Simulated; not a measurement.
# Co2Yb2O4, PBE +U: a self-consistent calculation at fixed positions

Program: an electronic-structure code (development build), plane waves with its own PAW datasets. The cell is a known structure type with other elements put in, at an estimated volume. It was generated, and needn't be a real material.

## Input

Lengths are in Å, energies in eV and positions fractional. Keys for the starting density, mixing and convergence are left out.

```yaml
crystal:
  lattice:
    - [0.0, 5.86232156, 0.0]
    - [3.3846156, 0.0, 0.0]
    - [0.0, -1.95410752, 5.30536111]
  atoms:
    - { symbol: Co, position: [0.0, 0.0, 0.0] }
    - { symbol: Co, position: [0.5, 0.5, 0.0] }
    - { symbol: Yb, position: [0.0, 0.5, 0.5] }
    - { symbol: Yb, position: [0.5, 0.0, 0.5] }
    - { symbol: O, position: [0.108, 0.0, 0.324] }
    - { symbol: O, position: [0.608, 0.5, 0.324] }
    - { symbol: O, position: [0.392, 0.5, 0.676] }
    - { symbol: O, position: [0.892, 0.0, 0.676] }
kpoints:
  mp_grid: { grid: [3, 5, 4], shift: [0.0, 0.5, 0.5] }
magnetization:
  spin_polarized: true
scf:
  occupations: { method: gaussian, width: 0.0733 }
hamiltonian:
  pseudopotentials: { kind: paw }
  xc: pbe
  hubbard:
    projectors: all-electron-ortho-atomic
    sites:
      - { species: Co, l: d, u_eff: 4.58 }
      - { species: O, l: p, u_eff: 2.2 }
basis:
  ecutwfc: 420
```

## Result

- Free energy: -40109.4546 eV per cell, -5013.6818 eV per atom (its zero depends on the PAW datasets)
- Energy extrapolated to zero smearing: -40109.4459 eV per cell
- Valence electrons: 106
- k-points at the start of the run: 18
- Spin: collinear
- Total spin moment of the cell: about 6.0 μB

Electrons near each atom are the smooth valence density's integral over a sphere (radii in Å: Co 1.39, Yb 1.40, O 0.95). The spheres may overlap, only waves up to 11 Å⁻¹ are summed, and the values aren't ionic charges. The spin moments are the program's own, from other spheres that don't overlap.

| Atom | Electrons | Spin moment, μB |
|---|---|---|
| Co 1 | 17.44 | 1.91 |
| Co 2 | 17.44 | 1.91 |
| Yb 3 | 22.50 | 0.68 |
| Yb 4 | 22.50 | 0.68 |
| O 5 | 5.92 | 0.06 |
| O 6 | 5.92 | 0.06 |
| O 7 | 5.92 | 0.06 |
| O 8 | 5.92 | 0.06 |

Long-wave Fourier components of the smooth valence density, as its integral over the cell times exp(-iG·r), in electrons:

| h k l | d, Å | Re | Im |
|---|---|---|---|
| 0 0 1 | 5.305 | -21.1 | 0.00 |
| 1 1 0 | 2.883 | 6.22 | 0.00 |
| 1 -1 0 | 2.883 | 6.22 | 0.00 |
| 2 0 -1 | 2.883 | 6.22 | 0.00 |
| 1 1 -1 | 2.751 | 58.5 | 0.00 |
| 1 -1 -1 | 2.751 | 58.5 | 0.00 |
| 2 0 0 | 2.751 | 58.5 | 0.00 |
| 0 0 2 | 2.653 | 44.1 | 0.00 |
| 1 1 1 | 2.360 | 35.7 | 0.00 |
| 1 -1 1 | 2.360 | 35.7 | 0.00 |
| 2 0 -2 | 2.360 | 35.7 | 0.00 |
| 1 1 -2 | 2.156 | -18.4 | 0.00 |
| 1 -1 -2 | 2.156 | -18.4 | 0.00 |
| 2 0 1 | 2.156 | -18.4 | 0.00 |

This state isn't known to be the ground state.
